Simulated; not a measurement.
# La3H7Co2, PBE: a self-consistent calculation at fixed positions

Program: an electronic-structure code (development build), plane waves with its own PAW datasets. The cell is disordered. It was generated, and needn't be a real material.

## Input

Lengths are in Å, energies in eV and positions fractional. Keys for the starting density, mixing and convergence are left out.

```yaml
crystal:
  lattice:
    - [5.430748, -0.16973, 0.595016]
    - [-0.707306, 6.060727, -0.300296]
    - [-0.312215, 0.240898, 5.480678]
  atoms:
    - { symbol: La, position: [0.576131, 0.480316, 0.413003] }
    - { symbol: La, position: [0.142321, 0.748274, 0.112681] }
    - { symbol: H, position: [0.235908, 0.11214, 0.91189] }
    - { symbol: H, position: [0.951068, 0.649838, 0.64789] }
    - { symbol: La, position: [0.945439, 0.079056, 0.589439] }
    - { symbol: H, position: [0.191713, 0.78286, 0.666465] }
    - { symbol: H, position: [0.766959, 0.404502, 0.795918] }
    - { symbol: H, position: [0.530256, 0.910984, 0.372757] }
    - { symbol: H, position: [0.440651, 0.058025, 0.680745] }
    - { symbol: H, position: [0.032694, 0.459435, 0.428229] }
    - { symbol: Co, position: [0.646263, 0.702493, 0.898994] }
    - { symbol: Co, position: [0.573078, 0.151994, 0.998857] }
kpoints:
  mp_grid: { grid: [4, 3, 4], shift: [0.0, 0.5, 0.0] }
magnetization:
  spin_polarized: false
scf:
  occupations: { method: fermi_dirac }
  lower_state_search: "off"
hamiltonian:
  pseudopotentials: { kind: paw }
  xc: pbe
basis:
  ecutwfc: 420
```

## Result

- Free energy: -29110.7823 eV per cell, -2425.8985 eV per atom (its zero depends on the PAW datasets)
- Energy extrapolated to zero smearing: -29110.6461 eV per cell
- Valence electrons: 74
- k-points at the start of the run: 26
- Spin: not polarised

Electrons near each atom are the smooth valence density's integral over a sphere (radii in Å: La 1.40, H 0.66, Co 1.39). The spheres may overlap, only waves up to 11 Å⁻¹ are summed, and the values aren't ionic charges.

| Atom | Electrons |
|---|---|
| La 1 | 8.23 |
| La 2 | 8.23 |
| H 3 | 0.61 |
| H 4 | 0.55 |
| La 5 | 8.20 |
| H 6 | 0.60 |
| H 7 | 0.58 |
| H 8 | 0.55 |
| H 9 | 0.54 |
| H 10 | 0.64 |
| Co 11 | 16.33 |
| Co 12 | 16.24 |

Long-wave Fourier components of the smooth valence density, as its integral over the cell times exp(-iG·r), in electrons:

| h k l | d, Å | Re | Im |
|---|---|---|---|
| 0 1 0 | 6.039 | 3.81 | 6.00 |
| 0 0 1 | 5.487 | 18.9 | 6.94 |
| 1 0 0 | 5.396 | -17.4 | 18.4 |
| 1 -1 0 | 4.365 | 2.54 | -6.78 |
| 0 1 1 | 4.079 | 2.96 | 9.23 |
| 0 1 -1 | 4.043 | 8.99 | 1.93 |
| 1 0 1 | 3.950 | -26.3 | 6.41 |
| 1 0 -1 | 3.752 | -8.58 | 9.50 |
| 1 1 0 | 3.751 | 2.29 | 1.96 |
| 1 -1 1 | 3.477 | -14.2 | 2.79 |
| 1 -1 -1 | 3.359 | -3.23 | -14.7 |
| 1 1 1 | 3.158 | -3.68 | 1.56 |
| 1 1 -1 | 3.039 | -18.5 | 12.8 |
| 0 2 0 | 3.019 | -11.8 | -21.3 |

This state isn't known to be the ground state.
